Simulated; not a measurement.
# Ge4Pd4, r2SCAN: a self-consistent calculation at fixed positions

Program: an electronic-structure code (development build), plane waves with its own PAW datasets. The cell is strained, with displaced atoms. It was generated, and needn't be a real material.

## Input

Lengths are in Å, energies in eV and positions fractional. Keys for the starting density, mixing and convergence are left out.

```yaml
crystal:
  lattice:
    - [5.870533, 0.021366, -0.018027]
    - [0.012863, 3.556073, 0.004142]
    - [-0.019514, 0.007447, 6.385498]
  atoms:
    - { symbol: Ge, position: [0.168998, 0.250185, 0.59593] }
    - { symbol: Ge, position: [0.325278, 0.74577, 0.068129] }
    - { symbol: Ge, position: [0.661723, 0.280232, 0.934739] }
    - { symbol: Ge, position: [0.803356, 0.779883, 0.4574] }
    - { symbol: Pd, position: [0.011872, 0.280489, 0.154939] }
    - { symbol: Pd, position: [0.509825, 0.718811, 0.686359] }
    - { symbol: Pd, position: [0.516551, 0.208131, 0.306883] }
    - { symbol: Pd, position: [0.977602, 0.754398, 0.80523] }
kpoints:
  mp_grid: { grid: [3, 5, 3], shift: [0.5, 0.5, 0.0] }
magnetization:
  spin_polarized: false
scf:
  occupations: { method: fermi_dirac, width: 0.0161 }
  lower_state_search: "off"
hamiltonian:
  pseudopotentials: { kind: paw }
  xc: r2scan
basis:
  ecutwfc: 500
```

## Result

- Free energy: -45156.8515 eV per cell, -5644.6064 eV per atom (its zero depends on the PAW datasets)
- Energy extrapolated to zero smearing: -45156.8494 eV per cell
- Valence electrons: 128
- k-points at the start of the run: 23
- Spin: not polarised

Electrons near each atom are the smooth valence density's integral over a sphere (radii in Å: Ge 1.40, Pd 1.40). The spheres may overlap, only waves up to 11 Å⁻¹ are summed, and the values aren't ionic charges.

| Atom | Electrons |
|---|---|
| Ge 1 | 12.88 |
| Ge 2 | 13.01 |
| Ge 3 | 13.11 |
| Ge 4 | 13.15 |
| Pd 5 | 17.32 |
| Pd 6 | 17.58 |
| Pd 7 | 17.44 |
| Pd 8 | 17.59 |

Long-wave Fourier components of the smooth valence density, as its integral over the cell times exp(-iG·r), in electrons:

| h k l | d, Å | Re | Im |
|---|---|---|---|
| 0 0 1 | 6.385 | 3.15 | 5.16 |
| 1 0 0 | 5.870 | -2.12 | 4.07 |
| 1 0 -1 | 4.335 | 7.02 | -6.95 |
| 1 0 1 | 4.308 | 3.38 | 0.32 |
| 0 1 0 | 3.556 | -1.60 | 0.45 |
| 0 0 2 | 3.193 | -6.22 | -8.81 |
| 0 1 1 | 3.110 | -31.7 | -8.27 |
| 0 1 -1 | 3.104 | 21.5 | -0.21 |
| 1 1 0 | 3.051 | -3.81 | -0.30 |
| 1 -1 0 | 3.032 | 1.76 | 1.87 |
| 2 0 0 | 2.935 | 22.6 | -5.36 |
| 1 0 -2 | 2.812 | 27.6 | 7.96 |
| 1 0 2 | 2.797 | -24.2 | -3.27 |
| 1 1 -1 | 2.754 | 25.7 | -4.88 |

This state isn't known to be the ground state.
